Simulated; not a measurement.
# Ta2O9SrBa3, PBE: a self-consistent calculation at fixed positions

Program: an electronic-structure code (development build), plane waves with its own PAW datasets. The cell matches entry 4124646 of the Crystallography Open Database, at 0.980 times its volume per atom.

## Input

Lengths are in Å, energies in eV and positions fractional. Keys for the starting density, mixing and convergence are left out.

```yaml
crystal:
  lattice:
    - [2.955404, 5.118908, 0.0]
    - [-2.955404, 5.118908, 0.0]
    - [0.0, 0.0, 7.420795]
  atoms:
    - { symbol: Ta, position: [0.3333, 0.3334, 0.1667] }
    - { symbol: Ta, position: [0.6667, 0.6666, 0.8333] }
    - { symbol: O, position: [0.1667, 0.6666, 0.3333] }
    - { symbol: O, position: [0.1667, 0.1667, 0.3333] }
    - { symbol: O, position: [0.6666, 0.1667, 0.3333] }
    - { symbol: O, position: [0.8333, 0.3334, 0.6667] }
    - { symbol: O, position: [0.3334, 0.8333, 0.6667] }
    - { symbol: O, position: [0.8333, 0.8333, 0.6667] }
    - { symbol: Sr, position: [0.0, 0.0, 0.5] }
    - { symbol: Ba, position: [0.0, 0.0, 0.0] }
    - { symbol: O, position: [0.5, 0.5, 0.0] }
    - { symbol: O, position: [0.0, 0.5, 0.0] }
    - { symbol: O, position: [0.5, 0.0, 0.0] }
    - { symbol: Ba, position: [0.3333, 0.3334, 0.6667] }
    - { symbol: Ba, position: [0.6667, 0.6666, 0.3333] }
kpoints:
  mp_grid: { grid: [4, 4, 3], shift: [0.0, 0.0, 0.0] }
magnetization:
  spin_polarized: false
scf:
  occupations: { method: cold, width: 0.2102 }
  lower_state_search: "off"
hamiltonian:
  pseudopotentials: { kind: paw }
  xc: pbe
basis:
  ecutwfc: 420
```

## Result

- Free energy: -46381.6843 eV per cell, -3092.1123 eV per atom (its zero depends on the PAW datasets)
- Energy extrapolated to zero smearing: -46381.6843 eV per cell
- Valence electrons: 120
- k-points at the start of the run: 17
- Spin: not polarised

Electrons near each atom are the smooth valence density's integral over a sphere (radii in Å: Ta 1.40, O 0.95, Sr 1.40, Ba 1.40). The spheres may overlap, only waves up to 11 Å⁻¹ are summed, and the values aren't ionic charges.

| Atom | Electrons |
|---|---|
| Ta 1 | 11.25 |
| Ta 2 | 11.25 |
| O 3 | 5.68 |
| O 4 | 5.68 |
| O 5 | 5.68 |
| O 6 | 5.68 |
| O 7 | 5.68 |
| O 8 | 5.68 |
| Sr 9 | 9.08 |
| Ba 10 | 7.37 |
| O 11 | 5.70 |
| O 12 | 5.70 |
| O 13 | 5.70 |
| Ba 14 | 7.36 |
| Ba 15 | 7.36 |

Long-wave Fourier components of the smooth valence density, as its integral over the cell times exp(-iG·r), in electrons:

| h k l | d, Å | Re | Im |
|---|---|---|---|
| 0 0 1 | 7.421 | 2.40 | 0.00 |
| 0 1 0 | 5.119 | -2.21 | 0.00 |
| 1 1 0 | 5.119 | -2.20 | 0.00 |
| 1 0 0 | 5.119 | -2.20 | 0.00 |
| 0 1 1 | 4.214 | -23.3 | 0.00 |
| 0 1 -1 | 4.214 | 2.14 | 0.00 |
| 1 0 1 | 4.214 | -23.3 | 0.00 |
| 1 0 -1 | 4.214 | 2.14 | 0.00 |
| 1 1 1 | 4.214 | 2.14 | 0.00 |
| 1 1 -1 | 4.214 | -23.3 | 0.00 |
| 0 0 2 | 3.710 | -2.22 | 0.00 |
| 0 1 2 | 3.004 | -1.47 | 0.00 |
| 0 1 -2 | 3.004 | 14.3 | 0.00 |
| 1 0 2 | 3.004 | -1.48 | 0.00 |

This state isn't known to be the ground state.
